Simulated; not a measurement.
# Si2Ni2Tm, r2SCAN: a self-consistent calculation at fixed positions

Program: an electronic-structure code (development build), plane waves with its own PAW datasets. The cell is a known structure type with other elements put in, then strained and with its atoms displaced. It was generated, and needn't be a real material.

## Input

Lengths are in Å, energies in eV and positions fractional. Keys for the starting density, mixing and convergence are left out.

```yaml
crystal:
  lattice:
    - [0.065455, 3.719525, -0.03932]
    - [3.751399, 0.065455, 0.135807]
    - [1.743319, 1.940294, -4.934331]
  atoms:
    - { symbol: Si, position: [0.38737, 0.366412, 0.256149] }
    - { symbol: Si, position: [0.653468, 0.567761, 0.773272] }
    - { symbol: Ni, position: [0.838381, 0.274418, 0.514787] }
    - { symbol: Ni, position: [0.247788, 0.762866, 0.505436] }
    - { symbol: Tm, position: [0.053165, 0.986292, 0.980414] }
kpoints:
  mp_grid: { grid: [5, 5, 4], shift: [0.5, 0.0, 0.5] }
magnetization:
  spin_polarized: false
scf:
  occupations: { method: fermi_dirac }
  lower_state_search: standard
hamiltonian:
  pseudopotentials: { kind: paw }
  xc: r2scan
basis:
  ecutwfc: 500
```

## Result

- Free energy: -25892.9074 eV per cell, -5178.5815 eV per atom (its zero depends on the PAW datasets)
- Energy extrapolated to zero smearing: -25892.7268 eV per cell
- Valence electrons: 67
- k-points at the start of the run: 50
- Spin: not polarised

Electrons near each atom are the smooth valence density's integral over a sphere (radii in Å: Si 1.40, Ni 1.38, Tm 1.40). The spheres may overlap, only waves up to 11 Å⁻¹ are summed, and the values aren't ionic charges.

| Atom | Electrons |
|---|---|
| Si 1 | 4.19 |
| Si 2 | 4.29 |
| Ni 3 | 18.46 |
| Ni 4 | 18.27 |
| Tm 5 | 21.06 |

Long-wave Fourier components of the smooth valence density, as the integral over the cell of the density times exp(-iG·r), in electrons:

| h k l | d, Å | Re | Im |
|---|---|---|---|
| 0 0 1 | 4.972 | -12.5 | 4.44 |
| 0 1 0 | 3.587 | 13.5 | 1.06 |
| 1 0 1 | 3.507 | 5.73 | -0.08 |
| 1 0 0 | 3.457 | 21.9 | -7.51 |
| 0 1 1 | 3.425 | 16.6 | 2.95 |
| 1 1 1 | 2.686 | -5.66 | 8.79 |
| 1 -1 0 | 2.591 | -9.93 | -2.53 |
| 0 1 -1 | 2.572 | 15.1 | -0.30 |
| 1 0 2 | 2.502 | 22.3 | -4.66 |
| 0 0 2 | 2.486 | 36.7 | 0.51 |
| 1 0 -1 | 2.447 | 7.01 | -4.83 |
| 0 1 2 | 2.400 | 11.2 | 5.03 |
| 1 1 0 | 2.398 | 34.3 | -12.0 |
| 1 -1 1 | 2.360 | 35.3 | -8.92 |

This state isn't known to be the ground state. Spin polarisation was switched off, and a magnetic state may lie much lower.
